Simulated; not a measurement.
# Ir2Sb4Ga6, PBE with spin-orbit coupling: a self-consistent calculation at fixed positions

Program: an electronic-structure code (development build), plane waves with its own PAW datasets. The cell is a known structure type with other elements put in, at an estimated volume. It was generated, and needn't be a real material.

## Input

Lengths are in Å, energies in eV and positions fractional. Keys for the starting density, mixing and convergence are left out.

```yaml
crystal:
  lattice:
    - [5.484228, 0.0, 0.0]
    - [-2.742114, 4.749486, 0.0]
    - [0.0, 0.0, 8.393762]
  atoms:
    - { symbol: Ir, position: [0.0, 0.0, 0.0] }
    - { symbol: Ir, position: [0.0, 0.0, 0.5] }
    - { symbol: Sb, position: [0.66667, 0.33333, 0.55235] }
    - { symbol: Sb, position: [0.33334, 0.66667, 0.05235] }
    - { symbol: Sb, position: [0.66667, 0.33333, 0.94765] }
    - { symbol: Sb, position: [0.33333, 0.66666, 0.44765] }
    - { symbol: Ga, position: [0.3178, 0.1589, 0.25] }
    - { symbol: Ga, position: [0.1589, 0.3178, 0.75] }
    - { symbol: Ga, position: [0.8411, 0.1589, 0.25] }
    - { symbol: Ga, position: [0.6822, 0.8411, 0.75] }
    - { symbol: Ga, position: [0.8411, 0.6822, 0.25] }
    - { symbol: Ga, position: [0.1589, 0.8411, 0.75] }
kpoints:
  mp_grid: { grid: [4, 4, 2], shift: [0.0, 0.0, 0.5] }
magnetization:
  noncollinear: true
  spin_orbit: true
scf:
  occupations: { method: fermi_dirac, width: 0.0777 }
hamiltonian:
  pseudopotentials: { kind: paw_fr }
  xc: pbe
basis:
  ecutwfc: 420
```

## Result

- Free energy: -72577.9580 eV per cell, -6048.1632 eV per atom (its zero depends on the PAW datasets)
- Energy extrapolated to zero smearing: -72577.8946 eV per cell
- Valence electrons: 172
- k-points at the start of the run: 4
- Spin: spinor wavefunctions, with every site's spin moment under 0.01 μB

Electrons near each atom are the smooth valence density's integral over a sphere (radii in Å: Ir 1.40, Sb 1.40, Ga 1.40). The spheres may overlap, only waves up to 11 Å⁻¹ are summed, and the values aren't ionic charges.

| Atom | Electrons |
|---|---|
| Ir 1 | 16.11 |
| Ir 2 | 16.11 |
| Sb 3 | 13.02 |
| Sb 4 | 13.02 |
| Sb 5 | 13.02 |
| Sb 6 | 13.02 |
| Ga 7 | 12.25 |
| Ga 8 | 12.25 |
| Ga 9 | 12.25 |
| Ga 10 | 12.25 |
| Ga 11 | 12.25 |
| Ga 12 | 12.25 |

Long-wave Fourier components of the smooth valence density, as its integral over the cell times exp(-iG·r), in electrons:

| h k l | d, Å | Re | Im |
|---|---|---|---|
| 0 1 0 | 4.750 | 18.4 | 0.00 |
| 1 0 0 | 4.750 | 18.4 | 0.00 |
| 1 -1 0 | 4.750 | 18.4 | 0.00 |
| 0 0 2 | 4.197 | -2.65 | 0.00 |
| 0 1 1 | 4.134 | -3.90 | 0.00 |
| 0 1 -1 | 4.134 | 3.90 | 0.00 |
| 1 0 1 | 4.134 | 3.90 | 0.00 |
| 1 0 -1 | 4.134 | -3.90 | 0.00 |
| 1 -1 1 | 4.134 | -3.90 | 0.00 |
| 1 -1 -1 | 4.134 | 3.90 | 0.00 |
| 0 1 2 | 3.145 | -6.08 | 0.00 |
| 0 1 -2 | 3.145 | -6.08 | 0.00 |
| 1 0 2 | 3.145 | -6.08 | 0.00 |
| 1 0 -2 | 3.145 | -6.08 | 0.00 |

This state isn't known to be the ground state.
